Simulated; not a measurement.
# S8Sr4Ge2, a composed functional: a self-consistent calculation at fixed positions

Program: an electronic-structure code (development build), plane waves with its own PAW datasets. The cell is a known structure type with other elements put in, then strained and with its atoms displaced. It was generated, and needn't be a real material.

## Input

Lengths are in Å, energies in eV and positions fractional. Keys for the starting density, mixing and convergence are left out.

```yaml
crystal:
  lattice:
    - [-9.693326, -0.042789, 0.028889]
    - [-0.032342, -5.06218, 3.559154]
    - [0.011524, 5.041972, 3.530406]
  atoms:
    - { symbol: S, position: [0.460982, 0.123346, 0.547822] }
    - { symbol: S, position: [0.577104, 0.582836, 0.132976] }
    - { symbol: S, position: [0.033146, 0.19123, 0.603977] }
    - { symbol: S, position: [0.963804, 0.590329, 0.117527] }
    - { symbol: Sr, position: [0.760429, 0.356831, 0.715237] }
    - { symbol: Sr, position: [0.230011, 0.708383, 0.376783] }
    - { symbol: S, position: [0.759739, 0.876352, 0.714542] }
    - { symbol: S, position: [0.241218, 0.634842, 0.797268] }
    - { symbol: Ge, position: [0.732527, 0.777674, 0.32116] }
    - { symbol: Ge, position: [0.261729, 0.33248, 0.765915] }
    - { symbol: S, position: [0.764432, 0.084092, 0.25883] }
    - { symbol: S, position: [0.254838, 0.267465, 0.114981] }
    - { symbol: Sr, position: [0.011148, 0.034655, 0.987513] }
    - { symbol: Sr, position: [0.510173, 0.009701, 0.000239] }
kpoints:
  mp_grid: { grid: [2, 3, 3], shift: [0.5, 0.0, 0.0] }
magnetization:
  spin_polarized: false
scf:
  occupations: { method: fermi_dirac }
  lower_state_search: "off"
hamiltonian:
  pseudopotentials: { kind: paw }
  xc: { exchange: { rpw86: 0.1, b88: 0.9 }, correlation: lyp }
basis:
  ecutwfc: 420
```

## Result

- Free energy: -30128.1771 eV per cell, -2152.0126 eV per atom (its zero depends on the PAW datasets)
- Energy extrapolated to zero smearing: -30128.1770 eV per cell
- Valence electrons: 116
- k-points at the start of the run: 9
- Spin: not polarised

Electrons near each atom are the smooth valence density's integral over a sphere (radii in Å: S 1.32, Sr 1.40, Ge 1.40). The spheres may overlap, only waves up to 11 Å⁻¹ are summed, and the values aren't ionic charges.

| Atom | Electrons |
|---|---|
| S 1 | 5.26 |
| S 2 | 5.55 |
| S 3 | 5.34 |
| S 4 | 5.28 |
| Sr 5 | 8.08 |
| Sr 6 | 8.06 |
| S 7 | 5.41 |
| S 8 | 5.92 |
| Ge 9 | 13.51 |
| Ge 10 | 13.65 |
| S 11 | 5.62 |
| S 12 | 5.49 |
| Sr 13 | 8.09 |
| Sr 14 | 8.04 |

Long-wave Fourier components of the smooth valence density, as the integral over the cell of the density times exp(-iG·r), in electrons:

| h k l | d, Å | Re | Im |
|---|---|---|---|
| 1 0 0 | 9.693 | 0.94 | 1.35 |
| 0 1 0 | 5.819 | 5.30 | -2.60 |
| 0 0 1 | 5.788 | 6.20 | 2.63 |
| 0 1 -1 | 5.052 | -23.7 | 1.05 |
| 1 1 0 | 5.011 | -16.9 | 10.7 |
| 1 0 -1 | 4.970 | -14.2 | -7.03 |
| 1 0 1 | 4.969 | 16.0 | -2.52 |
| 1 -1 0 | 4.967 | 13.0 | 13.6 |
| 2 0 0 | 4.846 | -25.8 | -3.75 |
| 1 1 -1 | 4.496 | -0.89 | -3.96 |
| 1 -1 1 | 4.464 | 2.53 | -2.41 |
| 2 1 0 | 3.742 | 22.2 | -5.71 |
| 2 0 -1 | 3.716 | 20.7 | 3.22 |
| 2 0 1 | 3.716 | 9.99 | -5.06 |

This state isn't known to be the ground state.
